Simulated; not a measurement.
# Ce2Zn4Mg2, a composed functional: a self-consistent calculation at fixed positions

Program: an electronic-structure code (development build), plane waves with its own PAW datasets. The cell is a slab in vacuum. It was generated, and needn't be a real material.

## Input

Lengths are in Å, energies in eV and positions fractional. Keys for the starting density, mixing and convergence are left out.

```yaml
crystal:
  lattice:
    - [5.10234, 0.0, 0.0]
    - [-0.090577, 7.137494, 0.0]
    - [0.0, 0.0, 12.342776]
  atoms:
    - { symbol: Ce, position: [0.251982, 0.244578, 0.101155] }
    - { symbol: Ce, position: [0.74366, 0.759354, 0.309082] }
    - { symbol: Zn, position: [0.741801, 0.493888, 0.094203] }
    - { symbol: Zn, position: [0.255177, 0.003209, 0.299846] }
    - { symbol: Zn, position: [0.749457, 0.998308, 0.097468] }
    - { symbol: Zn, position: [0.247621, 0.507532, 0.305193] }
    - { symbol: Mg, position: [0.233388, 0.748641, 0.108631] }
    - { symbol: Mg, position: [0.750475, 0.262965, 0.301699] }
kpoints:
  mp_grid: { grid: [4, 3, 1], shift: [0.5, 0.0, 0.0] }
magnetization:
  spin_polarized: false
scf:
  occupations: { method: gaussian, width: 0.0254 }
  lower_state_search: "off"
hamiltonian:
  pseudopotentials: { kind: paw }
  xc:
    exchange: { pbe: { weight: 1.0, kappa: 0.497, mu: 0.1226 } }
    correlation: { pbe: { weight: 1.0, beta: 0.0819 } }
basis:
  ecutwfc: 420
```

## Result

- Free energy: -29814.3711 eV per cell, -3726.7964 eV per atom (its zero depends on the PAW datasets)
- Energy extrapolated to zero smearing: -29814.3616 eV per cell
- Valence electrons: 92
- k-points at the start of the run: 6
- Spin: not polarised

Electrons near each atom are the smooth valence density's integral over a sphere (radii in Å: Ce 1.40, Zn 1.40, Mg 1.40). The spheres may overlap, only waves up to 11 Å⁻¹ are summed, and the values aren't ionic charges.

| Atom | Electrons |
|---|---|
| Ce 1 | 9.31 |
| Ce 2 | 9.30 |
| Zn 3 | 11.02 |
| Zn 4 | 11.07 |
| Zn 5 | 11.04 |
| Zn 6 | 11.05 |
| Mg 7 | 8.81 |
| Mg 8 | 8.81 |

Long-wave Fourier components of the smooth valence density, as its integral over the cell times exp(-iG·r), in electrons:

| h k l | d, Å | Re | Im |
|---|---|---|---|
| 0 0 1 | 12.343 | 21.1 | -67.9 |
| 0 1 0 | 7.138 | 0.09 | 0.00 |
| 0 1 1 | 6.179 | 0.84 | -1.51 |
| 0 1 -1 | 6.179 | 0.10 | -0.94 |
| 0 0 2 | 6.171 | -19.1 | -13.1 |
| 1 0 0 | 5.102 | -0.28 | -0.01 |
| 1 0 1 | 4.715 | -2.32 | 5.94 |
| 1 0 -1 | 4.715 | 2.88 | 5.41 |
| 0 1 2 | 4.668 | -0.52 | -1.03 |
| 0 1 -2 | 4.668 | -0.64 | 0.99 |
| 1 -1 0 | 4.176 | -2.93 | -1.07 |
| 1 1 0 | 4.126 | 2.99 | 0.25 |
| 0 0 3 | 4.114 | 18.4 | -14.2 |
| 1 -1 1 | 3.955 | -0.89 | 1.74 |

This state isn't known to be the ground state.
